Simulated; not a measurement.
# Hg2Pd4, HSE06: a self-consistent calculation at fixed positions

Program: an electronic-structure code (development build), plane waves with its own PAW datasets. The cell is a known structure type with other elements put in, then strained and with its atoms displaced. It was generated, and needn't be a real material.

## Input

Lengths are in Å, energies in eV and positions fractional. Keys for the starting density, mixing and convergence are left out.

```yaml
crystal:
  lattice:
    - [3.495036, 0.04087, 0.081252]
    - [0.04087, 3.409493, -0.104136]
    - [0.230613, -0.295564, 9.685722]
  atoms:
    - { symbol: Hg, position: [0.244356, 0.726441, 0.257387] }
    - { symbol: Hg, position: [0.736797, 0.262824, 0.748251] }
    - { symbol: Pd, position: [0.251184, 0.238164, 0.398223] }
    - { symbol: Pd, position: [0.190592, 0.268633, 0.891648] }
    - { symbol: Pd, position: [0.748737, 0.701984, 0.612608] }
    - { symbol: Pd, position: [0.796386, 0.783003, 0.108719] }
kpoints:
  mp_grid: { grid: [4, 4, 1], shift: [0, 0, 0] }
magnetization:
  spin_polarized: false
scf:
  occupations: { method: fermi_dirac }
hamiltonian:
  pseudopotentials: { kind: paw }
  xc: hse06
basis:
  ecutwfc: 420
```

## Result

The hybrid ran on the mesh above. Its free energy and density were then corrected to a 5×5×2 mesh, by adding the change that a PBE run showed between the two meshes.

- Free energy: -55521.1466 eV per cell, -9253.5244 eV per atom (its zero depends on the PAW datasets)
- Valence electrons: 112
- k-points at the start of the run: 10
- Spin: not polarised

Electrons near each atom are the smooth valence density's integral over a sphere (radii in Å: Hg 1.40, Pd 1.40). The spheres may overlap, only waves up to 11 Å⁻¹ are summed, and the values aren't ionic charges.

| Atom | Electrons |
|---|---|
| Hg 1 | 19.69 |
| Hg 2 | 19.97 |
| Pd 3 | 17.90 |
| Pd 4 | 17.77 |
| Pd 5 | 18.10 |
| Pd 6 | 17.64 |

Long-wave Fourier components of the smooth valence density, as its integral over the cell times exp(-iG·r), in electrons:

| h k l | d, Å | Re | Im |
|---|---|---|---|
| 0 0 1 | 9.664 | -1.25 | 0.90 |
| 0 0 2 | 4.832 | -19.9 | 0.69 |
| 1 0 0 | 3.491 | 7.64 | 0.30 |
| 0 1 0 | 3.404 | -4.86 | -0.83 |
| 1 0 1 | 3.335 | -21.1 | 0.26 |
| 0 1 -1 | 3.275 | -23.8 | 4.92 |
| 1 0 -1 | 3.234 | 33.5 | 2.21 |
| 0 0 3 | 3.221 | 1.66 | -1.18 |
| 0 1 1 | 3.150 | 29.0 | -4.19 |
| 1 0 2 | 2.897 | 46.6 | -0.57 |
| 0 1 -2 | 2.868 | -39.2 | -1.95 |
| 1 0 -2 | 2.767 | -40.9 | -2.35 |
| 0 1 2 | 2.705 | 42.3 | -1.03 |
| 1 1 0 | 2.469 | -16.6 | 0.45 |

This state isn't known to be the ground state.
